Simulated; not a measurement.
# ZrAs6Ca2, a composed functional: a self-consistent calculation at fixed positions

Program: an electronic-structure code (development build), plane waves with its own PAW datasets. The cell is disordered. It was generated, and needn't be a real material.

## Input

Lengths are in Å, energies in eV and positions fractional. Keys for the starting density, mixing and convergence are left out.

```yaml
crystal:
  lattice:
    - [5.574933, -1.541617, -0.597644]
    - [-0.894169, 5.397294, -0.231064]
    - [-0.155294, 0.739004, 7.196112]
  atoms:
    - { symbol: Zr, position: [0.50324, 0.322679, 0.105672] }
    - { symbol: As, position: [0.066433, 0.345216, 0.220598] }
    - { symbol: As, position: [0.794599, 0.65572, 0.436498] }
    - { symbol: As, position: [0.593592, 0.216361, 0.709604] }
    - { symbol: As, position: [0.306294, 0.637675, 0.586515] }
    - { symbol: As, position: [0.197556, 0.837261, 0.273153] }
    - { symbol: As, position: [0.023035, 0.127438, 0.588351] }
    - { symbol: Ca, position: [0.654302, 0.894195, 0.034157] }
    - { symbol: Ca, position: [0.032556, 0.704081, 0.868761] }
kpoints:
  mp_grid: { grid: [4, 4, 3], shift: [0.0, 0.0, 0.5] }
magnetization:
  spin_polarized: false
scf:
  occupations: { method: fermi_dirac, width: 0.0523 }
  lower_state_search: "off"
hamiltonian:
  pseudopotentials: { kind: paw }
  xc: { exchange: r2scan, correlation: pbesol }
basis:
  ecutwfc: 500
```

## Result

- Free energy: -37072.3470 eV per cell, -4119.1497 eV per atom (its zero depends on the PAW datasets)
- Energy extrapolated to zero smearing: -37072.3207 eV per cell
- Valence electrons: 122
- k-points at the start of the run: 26
- Spin: not polarised

Electrons near each atom are the smooth valence density's integral over a sphere (radii in Å: Zr 1.40, As 1.40, Ca 1.40). The spheres may overlap, only waves up to 11 Å⁻¹ are summed, and the values aren't ionic charges.

| Atom | Electrons |
|---|---|
| Zr 1 | 9.94 |
| As 2 | 14.11 |
| As 3 | 13.99 |
| As 4 | 13.88 |
| As 5 | 13.93 |
| As 6 | 14.17 |
| As 7 | 13.90 |
| Ca 8 | 8.60 |
| Ca 9 | 8.50 |

Long-wave Fourier components of the smooth valence density, as its integral over the cell times exp(-iG·r), in electrons:

| h k l | d, Å | Re | Im |
|---|---|---|---|
| 0 0 1 | 7.154 | -16.7 | -6.60 |
| 1 0 0 | 5.245 | 11.1 | -6.78 |
| 0 1 0 | 4.986 | -4.46 | 2.95 |
| 1 -1 0 | 4.701 | -6.88 | -4.04 |
| 1 0 -1 | 4.536 | -2.45 | 15.3 |
| 1 -1 -1 | 4.170 | -5.90 | 0.23 |
| 0 1 1 | 4.091 | 11.1 | -1.52 |
| 0 1 -1 | 4.090 | -2.77 | -12.2 |
| 1 0 1 | 3.979 | -19.4 | -6.31 |
| 1 -1 1 | 3.724 | -6.77 | -7.74 |
| 0 0 2 | 3.577 | -6.02 | -21.4 |
| 1 0 -2 | 3.163 | 5.15 | 3.95 |
| 1 1 0 | 3.044 | 7.67 | 6.57 |
| 1 -1 -2 | 3.031 | -2.25 | 11.1 |

This state isn't known to be the ground state.
